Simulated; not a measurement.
# ReCuO3, r2SCAN: a self-consistent calculation at fixed positions

Program: an electronic-structure code (development build), plane waves with its own PAW datasets. The cell is a known structure type with other elements put in, at an estimated volume. It was generated, and needn't be a real material.

## Input

Lengths are in Å, energies in eV and positions fractional. Keys for the starting density, mixing and convergence are left out.

```yaml
crystal:
  lattice:
    - [3.53913677, 0.0, 0.0]
    - [0.0, 3.53913677, 0.0]
    - [0.0, 0.0, 3.53913677]
  atoms:
    - { symbol: Re, position: [0.0, 0.0, 0.0] }
    - { symbol: Cu, position: [0.5, 0.5, 0.5] }
    - { symbol: O, position: [0.0, 0.5, 0.5] }
    - { symbol: O, position: [0.5, 0.0, 0.5] }
    - { symbol: O, position: [0.5, 0.5, 0.0] }
kpoints:
  mp_grid: { grid: [5, 5, 5], shift: [0.5, 0.5, 0.5] }
magnetization:
  spin_polarized: true
scf:
  occupations: { method: gaussian, width: 0.0197 }
hamiltonian:
  pseudopotentials: { kind: paw }
  xc: r2scan
basis:
  ecutwfc: 500
```

## Result

- Free energy: -19207.5654 eV per cell, -3841.5131 eV per atom (its zero depends on the PAW datasets)
- Energy extrapolated to zero smearing: -19207.5646 eV per cell
- Valence electrons: 52
- k-points at the start of the run: 63 (the crystal's symmetry wasn't imposed)
- Spin: collinear
- Total spin moment of the cell: about 3.9 μB

Electrons near each atom are the smooth valence density's integral over a sphere (radii in Å: Re 1.40, Cu 1.40, O 0.95). The spheres may overlap, only waves up to 11 Å⁻¹ are summed, and the values aren't ionic charges. The spin moments are the program's own, from other spheres that don't overlap.

| Atom | Electrons | Spin moment, μB |
|---|---|---|
| Re 1 | 13.06 | 2.90 |
| Cu 2 | 21.92 | 0.01 |
| O 3 | 5.82 | 0.07 |
| O 4 | 5.82 | 0.07 |
| O 5 | 5.82 | 0.07 |

Long-wave Fourier components of the smooth valence density, as its integral over the cell times exp(-iG·r), in electrons:

| h k l | d, Å | Re | Im |
|---|---|---|---|
| 0 0 1 | 3.539 | -10.8 | 0.00 |
| 0 1 0 | 3.539 | -10.8 | 0.00 |
| 1 0 0 | 3.539 | -10.8 | 0.00 |
| 0 1 1 | 2.502 | 15.8 | 0.00 |
| 0 1 -1 | 2.502 | 15.8 | 0.00 |
| 1 0 1 | 2.502 | 15.8 | 0.00 |
| 1 0 -1 | 2.502 | 15.8 | 0.00 |
| 1 1 0 | 2.502 | 15.8 | 0.00 |
| 1 -1 0 | 2.502 | 15.8 | 0.00 |
| 1 1 1 | 2.043 | 2.72 | 0.00 |
| 1 1 -1 | 2.043 | 2.72 | 0.00 |
| 1 -1 1 | 2.043 | 2.72 | 0.00 |
| 1 -1 -1 | 2.043 | 2.72 | 0.00 |
| 0 0 2 | 1.770 | 21.4 | 0.00 |

This state isn't known to be the ground state.
